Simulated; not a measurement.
# Br4Cd2, PBE: a self-consistent calculation at fixed positions

Program: an electronic-structure code (development build), plane waves with its own PAW datasets. The cell is a slab in vacuum. It was generated, and needn't be a real material.

## Input

Lengths are in Å, energies in eV and positions fractional. Keys for the starting density, mixing and convergence are left out.

```yaml
crystal:
  lattice:
    - [12.924973, 0.0, 0.0]
    - [-0.063376, 4.246077, 0.0]
    - [0.0, 0.0, 15.731112]
  atoms:
    - { symbol: Br, position: [0.986489, 0.535131, 0.105354] }
    - { symbol: Br, position: [0.477806, 0.125117, 0.182013] }
    - { symbol: Cd, position: [0.349962, 0.633047, 0.11189] }
    - { symbol: Cd, position: [0.857027, 0.108169, 0.183518] }
    - { symbol: Br, position: [0.250712, 0.154794, 0.050161] }
    - { symbol: Br, position: [0.758391, 0.028524, 0.041434] }
kpoints:
  mp_grid: { grid: [2, 4, 1], shift: [0.0, 0.0, 0.0] }
magnetization:
  spin_polarized: false
scf:
  occupations: { method: fermi_dirac }
  lower_state_search: "off"
hamiltonian:
  pseudopotentials: { kind: paw }
  xc: pbe
basis:
  ecutwfc: 420
```

## Result

- Free energy: -27643.9046 eV per cell, -4607.3174 eV per atom (its zero depends on the PAW datasets)
- Energy extrapolated to zero smearing: -27643.8817 eV per cell
- Valence electrons: 68
- k-points at the start of the run: 6
- Spin: not polarised

Electrons near each atom are the smooth valence density's integral over a sphere (radii in Å: Br 1.40, Cd 1.40). The spheres may overlap, only waves up to 11 Å⁻¹ are summed, and the values aren't ionic charges.

| Atom | Electrons |
|---|---|
| Br 1 | 5.94 |
| Br 2 | 5.98 |
| Cd 3 | 18.50 |
| Cd 4 | 18.49 |
| Br 5 | 6.05 |
| Br 6 | 5.96 |

Long-wave Fourier components of the smooth valence density, as its integral over the cell times exp(-iG·r), in electrons:

| h k l | d, Å | Re | Im |
|---|---|---|---|
| 0 0 1 | 15.731 | 44.2 | -44.7 |
| 1 0 0 | 12.924 | 0.98 | -0.89 |
| 1 0 1 | 9.986 | 1.85 | -7.07 |
| 1 0 -1 | 9.986 | -3.63 | -3.71 |
| 0 0 2 | 7.866 | -1.44 | -49.6 |
| 1 0 2 | 6.719 | -8.12 | -10.0 |
| 1 0 -2 | 6.719 | 0.83 | -11.3 |
| 2 0 0 | 6.462 | -9.68 | 37.7 |
| 2 0 1 | 5.977 | 18.7 | 23.6 |
| 2 0 -1 | 5.977 | -38.5 | 20.0 |
| 0 0 3 | 5.244 | -25.5 | -20.9 |
| 2 0 2 | 4.993 | 21.1 | -3.60 |
| 2 0 -2 | 4.993 | -39.3 | -13.4 |
| 1 0 3 | 4.859 | -17.5 | 1.14 |

This state isn't known to be the ground state.
